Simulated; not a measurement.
# Pb2Sb2O4Cl2, a composed functional: a self-consistent calculation at fixed positions

Program: an electronic-structure code (development build), plane waves with its own PAW datasets. The cell is strained, with displaced atoms. It was generated, and needn't be a real material.

## Input

Lengths are in Å, energies in eV and positions fractional. Keys for the starting density, mixing and convergence are left out.

```yaml
crystal:
  lattice:
    - [5.634257, 0.005217, 0.03251]
    - [2.811428, -6.127071, -0.015036]
    - [-0.031611, -0.027844, -5.463066]
  atoms:
    - { symbol: Pb, position: [0.350645, 0.256996, 0.785244] }
    - { symbol: Pb, position: [0.621291, 0.760652, 0.252451] }
    - { symbol: Sb, position: [0.069131, 0.84804, 0.716491] }
    - { symbol: Sb, position: [0.908815, 0.169441, 0.254993] }
    - { symbol: O, position: [0.201025, 0.992719, 0.004285] }
    - { symbol: O, position: [0.769949, 0.988901, 0.499963] }
    - { symbol: O, position: [0.762226, 0.027017, 0.022349] }
    - { symbol: O, position: [0.207836, 0.989727, 0.501832] }
    - { symbol: Cl, position: [0.72978, 0.52153, 0.73071] }
    - { symbol: Cl, position: [0.272735, 0.472668, 0.247795] }
kpoints:
  mp_grid: { grid: [4, 3, 4], shift: [0.0, 0.5, 0.0] }
magnetization:
  spin_polarized: false
scf:
  occupations: { method: fermi_dirac }
  lower_state_search: "off"
hamiltonian:
  pseudopotentials: { kind: paw }
  xc:
    exchange: { pbe: { weight: 1.0, kappa: 0.926, mu: 0.2264 } }
    correlation: { pbe: { weight: 1.0, beta: 0.0796 } }
basis:
  ecutwfc: 420
```

## Result

- Free energy: -41237.9812 eV per cell, -4123.7981 eV per atom (its zero depends on the PAW datasets)
- Energy extrapolated to zero smearing: -41237.9812 eV per cell
- Valence electrons: 96
- k-points at the start of the run: 26
- Spin: not polarised

Electrons near each atom are the smooth valence density's integral over a sphere (radii in Å: Pb 1.40, Sb 1.40, O 0.95, Cl 1.28). The spheres may overlap, only waves up to 11 Å⁻¹ are summed, and the values aren't ionic charges.

| Atom | Electrons |
|---|---|
| Pb 1 | 11.77 |
| Pb 2 | 11.78 |
| Sb 3 | 13.55 |
| Sb 4 | 13.32 |
| O 5 | 5.67 |
| O 6 | 5.75 |
| O 7 | 5.69 |
| O 8 | 5.80 |
| Cl 9 | 6.20 |
| Cl 10 | 6.21 |

Long-wave Fourier components of the smooth valence density, as its integral over the cell times exp(-iG·r), in electrons:

| h k l | d, Å | Re | Im |
|---|---|---|---|
| 0 1 0 | 6.129 | 24.3 | -0.89 |
| 0 0 1 | 5.463 | -1.30 | -1.44 |
| 1 0 0 | 5.123 | 9.40 | 0.61 |
| 1 1 0 | 5.116 | 9.63 | 0.24 |
| 0 1 1 | 4.099 | -1.96 | -6.12 |
| 0 1 -1 | 4.058 | -0.20 | -4.15 |
| 1 0 -1 | 3.764 | -18.1 | -3.38 |
| 1 1 -1 | 3.746 | 9.37 | 1.56 |
| 1 1 1 | 3.722 | -14.3 | 0.24 |
| 1 0 1 | 3.709 | 11.5 | 0.28 |
| 1 -1 0 | 3.311 | 17.8 | 1.91 |
| 1 2 0 | 3.305 | 18.2 | 0.16 |
| 0 2 0 | 3.065 | 1.88 | 2.90 |
| 1 -1 -1 | 2.850 | -32.8 | -2.07 |

This state isn't known to be the ground state.
